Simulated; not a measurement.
# BrBeAs3, r2SCAN: a self-consistent calculation at fixed positions

Program: an electronic-structure code (development build), plane waves with its own PAW datasets. The cell is a known structure type with other elements put in, at an estimated volume, with no exact symmetry. It was generated, and needn't be a real material.

## Input

Lengths are in Å, energies in eV and positions fractional. Keys for the starting density, mixing and convergence are left out.

```yaml
crystal:
  lattice:
    - [4.0419056, 0.03938951, -0.02659854]
    - [0.03938951, 4.00132348, 0.05997138]
    - [-0.02659854, 0.05997138, 4.17125471]
  atoms:
    - { symbol: Br, position: [0.494118, 0.514492, 0.497473] }
    - { symbol: Be, position: [0.009836, 0.007476, 0.994594] }
    - { symbol: As, position: [0.000118, 0.008895, 0.494193] }
    - { symbol: As, position: [0.492208, 0.002028, 0.99088] }
    - { symbol: As, position: [0.990977, 0.510876, 0.985714] }
kpoints:
  mp_grid: { grid: [5, 5, 4], shift: [0.0, 0.0, 0.5] }
magnetization:
  spin_polarized: false
scf:
  occupations: { method: fermi_dirac, width: 0.0591 }
  lower_state_search: "off"
hamiltonian:
  pseudopotentials: { kind: paw }
  xc: r2scan
basis:
  ecutwfc: 500
```

## Result

- Free energy: -17473.0305 eV per cell, -3494.6061 eV per atom (its zero depends on the PAW datasets)
- Energy extrapolated to zero smearing: -17473.0108 eV per cell
- Valence electrons: 54
- k-points at the start of the run: 50
- Spin: not polarised

Electrons near each atom are the smooth valence density's integral over a sphere (radii in Å: Br 1.40, Be 1.31, As 1.40). The spheres may overlap, only waves up to 11 Å⁻¹ are summed, and the values aren't ionic charges.

| Atom | Electrons |
|---|---|
| Br 1 | 6.29 |
| Be 2 | 3.92 |
| As 3 | 14.28 |
| As 4 | 14.37 |
| As 5 | 14.40 |

Long-wave Fourier components of the smooth valence density, as its integral over the cell times exp(-iG·r), in electrons:

| h k l | d, Å | Re | Im |
|---|---|---|---|
| 0 0 1 | 4.170 | 8.65 | 1.28 |
| 1 0 0 | 4.041 | 8.62 | -0.15 |
| 0 1 0 | 3.999 | 8.62 | 0.33 |
| 0 1 1 | 2.930 | -6.50 | 0.22 |
| 1 0 -1 | 2.921 | -6.48 | 0.10 |
| 1 0 1 | 2.883 | -6.51 | 0.15 |
| 1 1 0 | 2.871 | -6.53 | -1.01 |
| 0 1 -1 | 2.845 | -6.34 | 1.41 |
| 1 -1 0 | 2.815 | -6.44 | -0.97 |
| 1 1 1 | 2.378 | -26.5 | -1.25 |
| 1 -1 -1 | 2.366 | -26.4 | -0.70 |
| 1 1 -1 | 2.352 | -26.2 | 1.85 |
| 1 -1 1 | 2.301 | -25.4 | -3.69 |
| 0 0 2 | 2.085 | 23.3 | 2.76 |

This state isn't known to be the ground state.
